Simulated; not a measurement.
# O2H2Li, PBE: a self-consistent calculation at fixed positions

Program: an electronic-structure code (development build), plane waves with its own PAW datasets. The cell is a known structure type with other elements put in, at an estimated volume. It was generated, and needn't be a real material.

## Input

Lengths are in Å, energies in eV and positions fractional. Keys for the starting density, mixing and convergence are left out.

```yaml
crystal:
  lattice:
    - [3.257373, 0.0, 0.0]
    - [-1.628687, 2.820972, 0.0]
    - [0.0, 0.0, 4.457219]
  atoms:
    - { symbol: O, position: [0.3333, 0.6667, 0.7663] }
    - { symbol: O, position: [0.6667, 0.3333, 0.2337] }
    - { symbol: H, position: [0.3333, 0.6667, 0.5744] }
    - { symbol: H, position: [0.6667, 0.3333, 0.4256] }
    - { symbol: Li, position: [0.0, 0.0, 0.0] }
kpoints:
  mp_grid: { grid: [6, 6, 4], shift: [0.0, 0.0, 0.5] }
magnetization:
  spin_polarized: false
scf:
  occupations: { method: fermi_dirac }
  lower_state_search: "off"
hamiltonian:
  pseudopotentials: { kind: paw }
  xc: pbe
basis:
  ecutwfc: 420
```

## Result

- Free energy: -1369.9250 eV per cell, -273.9850 eV per atom (its zero depends on the PAW datasets)
- Energy extrapolated to zero smearing: -1369.8671 eV per cell
- Valence electrons: 17
- k-points at the start of the run: 42
- Spin: not polarised

Electrons near each atom are the smooth valence density's integral over a sphere (radii in Å: O 0.95, H 0.66, Li 1.40). The spheres may overlap, only waves up to 11 Å⁻¹ are summed, and the values aren't ionic charges.

| Atom | Electrons |
|---|---|
| O 1 | 5.80 |
| O 2 | 5.80 |
| H 3 | 1.41 |
| H 4 | 1.41 |
| Li 5 | 3.06 |

Long-wave Fourier components of the smooth valence density, as its integral over the cell times exp(-iG·r), in electrons:

| h k l | d, Å | Re | Im |
|---|---|---|---|
| 0 0 1 | 4.457 | 2.16 | 0.00 |
| 0 1 0 | 2.821 | -2.99 | 0.00 |
| 1 0 0 | 2.821 | -2.99 | 0.00 |
| 1 -1 0 | 2.821 | -3.00 | 0.00 |
| 0 1 1 | 2.384 | -5.10 | 0.00 |
| 0 1 -1 | 2.384 | 8.40 | 0.00 |
| 1 0 1 | 2.384 | 8.40 | 0.00 |
| 1 0 -1 | 2.384 | -5.10 | 0.00 |
| 1 -1 1 | 2.384 | -5.10 | 0.00 |
| 1 -1 -1 | 2.384 | 8.39 | 0.00 |
| 0 0 2 | 2.229 | -4.77 | 0.00 |
| 0 1 2 | 1.749 | 3.24 | 0.00 |
| 0 1 -2 | 1.749 | 4.00 | 0.00 |
| 1 0 2 | 1.749 | 4.00 | 0.00 |

This state isn't known to be the ground state.
